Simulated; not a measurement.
# NdO6C3H3, PBE: a self-consistent calculation at fixed positions

Program: an electronic-structure code (development build), plane waves with its own PAW datasets. The cell is strained, with displaced atoms. It was generated, and needn't be a real material.

## Input

Lengths are in Å, energies in eV and positions fractional. Keys for the starting density, mixing and convergence are left out.

```yaml
crystal:
  lattice:
    - [5.367253, 3.017065, 1.584482]
    - [-5.416087, 3.212944, 1.333266]
    - [0.145219, -6.077639, 1.114943]
  atoms:
    - { symbol: Nd, position: [0.811408, 0.81511, 0.805908] }
    - { symbol: O, position: [0.219025, 0.216818, 0.468346] }
    - { symbol: O, position: [0.459448, 0.211151, 0.215763] }
    - { symbol: O, position: [0.212378, 0.468096, 0.214552] }
    - { symbol: O, position: [0.917998, 0.50777, 0.922611] }
    - { symbol: O, position: [0.900327, 0.898733, 0.496987] }
    - { symbol: O, position: [0.517199, 0.93124, 0.926483] }
    - { symbol: C, position: [0.196187, 0.648594, 0.192317] }
    - { symbol: C, position: [0.200952, 0.207829, 0.662476] }
    - { symbol: C, position: [0.670316, 0.202331, 0.204814] }
    - { symbol: H, position: [0.42106, 0.93203, 0.415418] }
    - { symbol: H, position: [0.396648, 0.392719, 0.897503] }
    - { symbol: H, position: [0.939336, 0.418917, 0.41646] }
kpoints:
  mp_grid: { grid: [5, 5, 5], shift: [0.5, 0.5, 0.5] }
magnetization:
  spin_polarized: false
scf:
  occupations: { method: fermi_dirac }
  lower_state_search: "off"
hamiltonian:
  pseudopotentials: { kind: paw }
  xc: pbe
basis:
  ecutwfc: 420
```

## Result

- Free energy: -11534.7920 eV per cell, -887.2917 eV per atom (its zero depends on the PAW datasets)
- Energy extrapolated to zero smearing: -11534.4770 eV per cell
- Valence electrons: 65
- k-points at the start of the run: 63
- Spin: not polarised

Electrons near each atom are the smooth valence density's integral over a sphere (radii in Å: Nd 1.40, O 0.95, C 1.06, H 0.66). The spheres may overlap, only waves up to 11 Å⁻¹ are summed, and the values aren't ionic charges.

| Atom | Electrons |
|---|---|
| Nd 1 | 11.38 |
| O 2 | 5.94 |
| O 3 | 5.82 |
| O 4 | 5.97 |
| O 5 | 5.94 |
| O 6 | 5.76 |
| O 7 | 6.13 |
| C 8 | 5.59 |
| C 9 | 5.27 |
| C 10 | 5.69 |
| H 11 | 0.93 |
| H 12 | 1.24 |
| H 13 | 0.96 |

Long-wave Fourier components of the smooth valence density, as the integral over the cell of the density times exp(-iG·r), in electrons:

| h k l | d, Å | Re | Im |
|---|---|---|---|
| 0 1 -1 | 5.407 | 8.30 | -0.90 |
| 1 -1 0 | 5.384 | 8.22 | 0.40 |
| 1 0 -1 | 5.228 | 8.70 | -0.29 |
| 1 0 0 | 3.793 | 3.66 | -0.57 |
| 0 1 0 | 3.694 | 3.46 | -1.29 |
| 0 0 1 | 3.583 | 3.46 | -1.65 |
| 1 -2 1 | 3.150 | -6.70 | -1.82 |
| 1 1 -1 | 3.144 | -12.6 | 8.18 |
| 1 -1 1 | 3.068 | -14.1 | 8.96 |
| 1 1 -2 | 3.056 | -6.74 | -2.44 |
| 2 -1 -1 | 3.043 | -6.44 | 1.31 |
| 1 -1 -1 | 2.904 | -13.7 | -8.10 |
| 2 0 -1 | 2.729 | 12.7 | 0.21 |
| 2 -1 0 | 2.724 | 11.6 | 1.02 |

This state isn't known to be the ground state. Spin polarisation was switched off, and a magnetic state may lie much lower.
